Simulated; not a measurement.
# Hf8Se8Si8, r2SCAN: a self-consistent calculation at fixed positions

Program: an electronic-structure code (development build), plane waves with its own PAW datasets. The cell is a crystal's, with a point defect. It was generated, and needn't be a real material.

## Input

Lengths are in Å, energies in eV and positions fractional. Keys for the starting density, mixing and convergence are left out.

```yaml
crystal:
  lattice:
    - [7.255617, 3.609052, 0.109776]
    - [0.019961, 7.178181, 0.199191]
    - [0.011666, 0.228274, 8.225204]
  atoms:
    - { symbol: Hf, position: [0.993567, 0.256603, 0.261276] }
    - { symbol: Se, position: [0.989707, 0.73476, 0.268103] }
    - { symbol: Hf, position: [0.493267, 0.003981, 0.271267] }
    - { symbol: Hf, position: [0.502384, 0.480994, 0.262997] }
    - { symbol: Hf, position: [0.232534, 0.397321, 0.747397] }
    - { symbol: Hf, position: [0.262642, 0.865599, 0.744257] }
    - { symbol: Hf, position: [0.772947, 0.112834, 0.75744] }
    - { symbol: Hf, position: [0.771038, 0.619307, 0.729391] }
    - { symbol: Si, position: [0.999124, 0.012724, 0.001138] }
    - { symbol: Si, position: [0.017291, 0.475681, 0.012305] }
    - { symbol: Si, position: [0.519795, 0.248296, 0.003914] }
    - { symbol: Si, position: [0.511259, 0.742997, 0.002309] }
    - { symbol: Si, position: [0.242982, 0.121508, 0.005407] }
    - { symbol: Si, position: [0.218217, 0.634173, 0.997571] }
    - { symbol: Si, position: [0.760235, 0.377614, 0.986522] }
    - { symbol: Si, position: [0.741015, 0.845541, 0.005092] }
    - { symbol: Se, position: [0.01495, 0.232571, 0.601912] }
    - { symbol: Se, position: [0.991604, 0.748936, 0.628778] }
    - { symbol: Se, position: [0.508671, 0.006159, 0.61573] }
    - { symbol: Se, position: [0.50483, 0.504043, 0.616776] }
    - { symbol: Se, position: [0.252552, 0.362092, 0.369476] }
    - { symbol: Hf, position: [0.241589, 0.871051, 0.395995] }
    - { symbol: Se, position: [0.744125, 0.136562, 0.388675] }
    - { symbol: Se, position: [0.752371, 0.629359, 0.392831] }
kpoints:
  mp_grid: { grid: [3, 3, 3], shift: [0.5, 0.5, 0.5] }
magnetization:
  spin_polarized: false
scf:
  occupations: { method: fermi_dirac, width: 0.0131 }
  lower_state_search: "off"
hamiltonian:
  pseudopotentials: { kind: paw }
  xc: r2scan
basis:
  ecutwfc: 500
```

## Result

- Free energy: -174813.8653 eV per cell, -7283.9111 eV per atom (its zero depends on the PAW datasets)
- Energy extrapolated to zero smearing: -174813.8622 eV per cell
- Valence electrons: 368
- k-points at the start of the run: 14
- Spin: not polarised

Electrons near each atom are the smooth valence density's integral over a sphere (radii in Å: Hf 1.40, Se 1.40, Si 1.40). The spheres may overlap, only waves up to 11 Å⁻¹ are summed, and the values aren't ionic charges.

| Atom | Electrons |
|---|---|
| Hf 1 | 24.21 |
| Se 2 | 15.02 |
| Hf 3 | 24.14 |
| Hf 4 | 24.10 |
| Hf 5 | 24.02 |
| Hf 6 | 24.11 |
| Hf 7 | 24.05 |
| Hf 8 | 24.08 |
| Si 9 | 3.59 |
| Si 10 | 3.78 |
| Si 11 | 3.46 |
| Si 12 | 3.59 |
| Si 13 | 3.59 |
| Si 14 | 3.52 |
| Si 15 | 3.69 |
| Si 16 | 3.51 |
| Se 17 | 15.31 |
| Se 18 | 15.44 |
| Se 19 | 15.22 |
| Se 20 | 15.24 |
| Se 21 | 15.31 |
| Hf 22 | 24.12 |
| Se 23 | 15.30 |
| Se 24 | 15.29 |

Long-wave Fourier components of the smooth valence density, as the integral over the cell of the density times exp(-iG·r), in electrons:

| h k l | d, Å | Re | Im |
|---|---|---|---|
| 0 0 1 | 8.216 | -82.6 | 4.23 |
| 1 0 0 | 7.245 | -0.47 | -7.10 |
| 1 1 0 | 6.440 | 2.97 | -12.6 |
| 0 1 0 | 6.412 | 2.73 | -3.08 |
| 1 0 1 | 5.441 | -3.68 | 19.7 |
| 1 0 -1 | 5.427 | 6.95 | -9.74 |
| 1 1 1 | 5.199 | -13.5 | 7.75 |
| 0 1 1 | 5.178 | -21.1 | -8.83 |
| 1 1 -1 | 4.948 | 9.20 | 8.98 |
| 0 1 -1 | 4.940 | 10.1 | -4.50 |
| 0 0 2 | 4.108 | -123 | 16.1 |
| 2 1 0 | 4.016 | -11.3 | -14.4 |
| 1 -1 0 | 3.996 | -9.24 | 1.92 |
| 2 1 1 | 3.656 | -10.6 | 11.2 |

This state isn't known to be the ground state.
